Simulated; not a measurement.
# Al16N15, r2SCAN: a self-consistent calculation at fixed positions

Program: an electronic-structure code (development build), plane waves with its own PAW datasets. The cell is a crystal's, with a point defect. It was generated, and needn't be a real material.

## Input

Lengths are in Å, energies in eV and positions fractional. Keys for the starting density, mixing and convergence are left out.

```yaml
crystal:
  lattice:
    - [-4.42559088, 4.42559088, 4.42559088]
    - [4.42559088, -4.42559088, 4.42559088]
    - [4.42559088, 4.42559088, -4.42559088]
  atoms:
    - { symbol: Al, position: [0.0, 0.0, 0.001530386], spin: 0.25 }
    - { symbol: Al, position: [0.0, 0.251530386, 0.75], spin: 0.25 }
    - { symbol: Al, position: [0.0, 0.5, 0.5] }
    - { symbol: Al, position: [0.0, 0.75, 0.25] }
    - { symbol: Al, position: [0.251530386, 0.0, 0.75], spin: 0.25 }
    - { symbol: Al, position: [0.25, 0.25, 0.5] }
    - { symbol: Al, position: [0.25, 0.5, 0.25] }
    - { symbol: Al, position: [0.25, 0.75, 0.0] }
    - { symbol: Al, position: [0.5, 0.0, 0.5] }
    - { symbol: Al, position: [0.5, 0.25, 0.25] }
    - { symbol: Al, position: [0.5, 0.5, 0.0] }
    - { symbol: Al, position: [0.5, 0.75, 0.75] }
    - { symbol: Al, position: [0.75, 0.0, 0.25] }
    - { symbol: Al, position: [0.75, 0.25, 0.0] }
    - { symbol: Al, position: [0.75, 0.5, 0.75] }
    - { symbol: Al, position: [0.748469614, 0.748469614, 0.498469614], spin: 0.25 }
    - { symbol: "N", position: [0.25, 0.25, 0.25] }
    - { symbol: "N", position: [0.25, 0.5, 0.0] }
    - { symbol: "N", position: [0.25, 0.75, 0.75] }
    - { symbol: "N", position: [0.25, 0.0, 0.5] }
    - { symbol: "N", position: [0.5, 0.25, 0.0] }
    - { symbol: "N", position: [0.5, 0.5, 0.75] }
    - { symbol: "N", position: [0.5, 0.75, 0.5] }
    - { symbol: "N", position: [0.5, 0.0, 0.25] }
    - { symbol: "N", position: [0.75, 0.25, 0.75] }
    - { symbol: "N", position: [0.75, 0.5, 0.5] }
    - { symbol: "N", position: [0.75, 0.75, 0.25] }
    - { symbol: "N", position: [0.75, 0.0, 0.0] }
    - { symbol: "N", position: [0.0, 0.25, 0.5] }
    - { symbol: "N", position: [0.0, 0.5, 0.25] }
    - { symbol: "N", position: [0.0, 0.75, 0.0] }
kpoints:
  mp_grid: { grid: [3, 3, 3], shift: [0.5, 0.5, 0.5] }
magnetization:
  spin_polarized: true
scf:
  occupations: { method: fermi_dirac }
hamiltonian:
  pseudopotentials: { kind: paw }
  xc: r2scan
basis:
  ecutwfc: 500
total_charge: 2
```

## Result

- Free energy: -14479.8234 eV per cell, -467.0911 eV per atom (its zero depends on the PAW datasets)
- Energy extrapolated to zero smearing: -14479.7637 eV per cell
- Valence electrons: 121
- k-points at the start of the run: 4
- Spin: collinear
- Total spin moment of the cell: about 0.8 μB

Electrons near each atom are the smooth valence density's integral over a sphere (radii in Å: Al 1.40, N 1.02). The spheres may overlap, only waves up to 11 Å⁻¹ are summed, and the values aren't ionic charges. The spin moments are the program's own, from other spheres that don't overlap.

| Atom | Electrons | Spin moment, μB |
|---|---|---|
| Al 1 | 2.81 | 0.01 |
| Al 2 | 2.81 | 0.01 |
| Al 3 | 3.19 | 0.00 |
| Al 4 | 3.19 | 0.00 |
| Al 5 | 2.81 | 0.01 |
| Al 6 | 3.19 | 0.00 |
| Al 7 | 3.19 | 0.00 |
| Al 8 | 3.19 | 0.00 |
| Al 9 | 3.19 | 0.00 |
| Al 10 | 3.19 | 0.00 |
| Al 11 | 3.19 | 0.00 |
| Al 12 | 3.19 | 0.00 |
| Al 13 | 3.19 | 0.00 |
| Al 14 | 3.19 | 0.00 |
| Al 15 | 3.19 | 0.00 |
| Al 16 | 2.81 | 0.01 |
| N 17 | 5.12 | 0.03 |
| N 18 | 5.12 | 0.03 |
| N 19 | 5.12 | 0.03 |
| N 20 | 5.12 | 0.03 |
| N 21 | 5.12 | 0.03 |
| N 22 | 5.13 | 0.02 |
| N 23 | 5.12 | 0.03 |
| N 24 | 5.13 | 0.02 |
| N 25 | 5.12 | 0.03 |
| N 26 | 5.12 | 0.03 |
| N 27 | 5.12 | 0.03 |
| N 28 | 5.12 | 0.03 |
| N 29 | 5.12 | 0.03 |
| N 30 | 5.13 | 0.02 |
| N 31 | 5.12 | 0.03 |

Long-wave Fourier components of the smooth valence density, as its integral over the cell times exp(-iG·r), in electrons:

| h k l | d, Å | Re | Im |
|---|---|---|---|
| 1 0 -1 | 6.259 | 0.00 | 4.88 |
| 1 -1 0 | 6.259 | -4.88 | 0.00 |
| 0 0 1 | 6.259 | 0.00 | -4.88 |
| 0 1 0 | 6.259 | -4.88 | 0.00 |
| 0 1 -1 | 6.259 | 0.00 | 4.88 |
| 1 0 0 | 6.259 | -4.88 | 0.00 |
| 1 -1 -1 | 4.426 | 0.00 | 4.52 |
| 1 1 -1 | 4.426 | 0.00 | 4.52 |
| 1 -1 1 | 4.426 | 0.00 | -4.52 |
| 1 0 -2 | 3.614 | 4.20 | -0.01 |
| 1 -2 0 | 3.614 | -4.20 | 0.01 |
| 2 -1 -1 | 3.614 | -0.01 | 4.20 |
| 0 1 1 | 3.614 | -0.01 | -4.20 |
| 0 1 -2 | 3.614 | 4.20 | -0.01 |

This state isn't known to be the ground state.
